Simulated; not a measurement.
# F6BaPb, a composed functional: a self-consistent calculation at fixed positions

Program: an electronic-structure code (development build), plane waves with its own PAW datasets. The cell is strained, with displaced atoms. It was generated, and needn't be a real material.

## Input

Lengths are in Å, energies in eV and positions fractional. Keys for the starting density, mixing and convergence are left out.

```yaml
crystal:
  lattice:
    - [4.973657, 0.169784, -0.060576]
    - [-0.422907, 4.95224, 0.043874]
    - [-0.673835, -0.655015, 4.840127]
  atoms:
    - { symbol: F, position: [0.245651, 0.247417, 0.850975] }
    - { symbol: F, position: [0.889037, 0.293982, 0.255238] }
    - { symbol: F, position: [0.259525, 0.832169, 0.293774] }
    - { symbol: F, position: [0.741575, 0.734336, 0.191052] }
    - { symbol: F, position: [0.736832, 0.106048, 0.689958] }
    - { symbol: F, position: [0.137147, 0.691792, 0.70884] }
    - { symbol: Ba, position: [0.477595, 0.523586, 0.503601] }
    - { symbol: Pb, position: [0.008068, 0.983772, 0.986367] }
kpoints:
  mp_grid: { grid: [4, 4, 4], shift: [0.0, 0.5, 0.0] }
magnetization:
  spin_polarized: false
scf:
  occupations: { method: fermi_dirac }
  lower_state_search: "off"
hamiltonian:
  pseudopotentials: { kind: paw }
  xc: { exchange: b88, correlation: lda }
basis:
  ecutwfc: 420
```

## Result

- Free energy: -23001.5530 eV per cell, -2875.1941 eV per atom (its zero depends on the PAW datasets)
- Energy extrapolated to zero smearing: -23001.5530 eV per cell
- Valence electrons: 66
- k-points at the start of the run: 32
- Spin: not polarised

Electrons near each atom are the smooth valence density's integral over a sphere (radii in Å: F 0.96, Ba 1.40, Pb 1.40). The spheres may overlap, only waves up to 11 Å⁻¹ are summed, and the values aren't ionic charges.

| Atom | Electrons |
|---|---|
| F 1 | 6.77 |
| F 2 | 6.72 |
| F 3 | 6.80 |
| F 4 | 6.71 |
| F 5 | 6.75 |
| F 6 | 6.78 |
| Ba 7 | 7.52 |
| Pb 8 | 12.36 |

Long-wave Fourier components of the smooth valence density, as the integral over the cell of the density times exp(-iG·r), in electrons:

| h k l | d, Å | Re | Im |
|---|---|---|---|
| 0 1 0 | 4.927 | 7.75 | 3.38 |
| 1 0 0 | 4.906 | 12.2 | -2.10 |
| 0 0 1 | 4.836 | 4.17 | -0.27 |
| 1 0 -1 | 3.758 | 5.15 | -0.81 |
| 0 1 -1 | 3.682 | 3.53 | -4.87 |
| 1 -1 0 | 3.604 | 4.85 | 2.92 |
| 1 1 0 | 3.362 | 14.1 | 0.76 |
| 0 1 1 | 3.259 | 17.2 | -0.10 |
| 1 0 1 | 3.198 | 17.9 | -0.67 |
| 1 1 -1 | 3.049 | 13.1 | -2.04 |
| 1 -1 -1 | 2.930 | 14.6 | -3.33 |
| 1 -1 1 | 2.851 | 11.7 | -1.68 |
| 1 1 1 | 2.541 | -19.6 | -1.85 |
| 0 2 0 | 2.464 | -10.7 | -1.73 |

This state isn't known to be the ground state.
